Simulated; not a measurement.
# SnS4Cu2Hg, PBE: a self-consistent calculation at fixed positions

Program: an electronic-structure code (development build), plane waves with its own PAW datasets. The cell is a known structure type with other elements put in, then strained and with its atoms displaced. It was generated, and needn't be a real material.

## Input

Lengths are in Å, energies in eV and positions fractional. Keys for the starting density, mixing and convergence are left out.

```yaml
crystal:
  lattice:
    - [0.031178, 5.626978, -0.100138]
    - [5.615849, 0.031178, -0.008907]
    - [2.832237, 2.927157, -5.510711]
  atoms:
    - { symbol: Sn, position: [0.484462, 0.491233, 0.022221] }
    - { symbol: S, position: [0.414004, 0.406045, 0.713067] }
    - { symbol: S, position: [0.598926, 0.111426, 0.265257] }
    - { symbol: S, position: [0.882863, 0.900581, 0.707919] }
    - { symbol: S, position: [0.121903, 0.581933, 0.291163] }
    - { symbol: Cu, position: [0.749046, 0.260175, 0.491138] }
    - { symbol: Cu, position: [0.233421, 0.753299, 0.517065] }
    - { symbol: Hg, position: [0.993967, 0.994375, 0.016773] }
kpoints:
  mp_grid: { grid: [4, 4, 4], shift: [0.0, 0.0, 0.0] }
magnetization:
  spin_polarized: false
scf:
  occupations: { method: fermi_dirac }
  lower_state_search: "off"
hamiltonian:
  pseudopotentials: { kind: paw }
  xc: pbe
basis:
  ecutwfc: 420
```

## Result

- Free energy: -36698.1606 eV per cell, -4587.2701 eV per atom (its zero depends on the PAW datasets)
- Energy extrapolated to zero smearing: -36698.1526 eV per cell
- Valence electrons: 96
- k-points at the start of the run: 36
- Spin: not polarised

Electrons near each atom are the smooth valence density's integral over a sphere (radii in Å: Sn 1.40, S 1.32, Cu 1.40, Hg 1.40). The spheres may overlap, only waves up to 11 Å⁻¹ are summed, and the values aren't ionic charges.

| Atom | Electrons |
|---|---|
| Sn 1 | 12.35 |
| S 2 | 5.37 |
| S 3 | 5.47 |
| S 4 | 5.38 |
| S 5 | 5.48 |
| Cu 6 | 18.74 |
| Cu 7 | 18.69 |
| Hg 8 | 18.57 |

Long-wave Fourier components of the smooth valence density, as its integral over the cell times exp(-iG·r), in electrons:

| h k l | d, Å | Re | Im |
|---|---|---|---|
| 0 0 1 | 5.454 | -10.2 | -2.52 |
| 1 0 1 | 5.073 | 5.10 | -0.36 |
| 0 1 1 | 4.999 | 3.25 | -0.25 |
| 0 1 0 | 4.987 | 4.27 | -0.53 |
| 1 0 0 | 4.927 | 6.32 | -0.14 |
| 1 1 1 | 3.996 | -7.43 | 1.34 |
| 1 -1 0 | 3.952 | -7.23 | -1.82 |
| 1 1 2 | 3.266 | 52.3 | -15.8 |
| 1 -1 1 | 3.236 | 51.5 | 11.2 |
| 1 1 0 | 3.182 | 51.5 | 13.6 |
| 1 -1 -1 | 3.166 | 49.9 | -4.68 |
| 1 0 2 | 3.104 | 2.89 | -0.36 |
| 0 1 2 | 3.056 | 8.61 | -1.11 |
| 0 1 -1 | 3.048 | 8.38 | -0.27 |

This state isn't known to be the ground state.
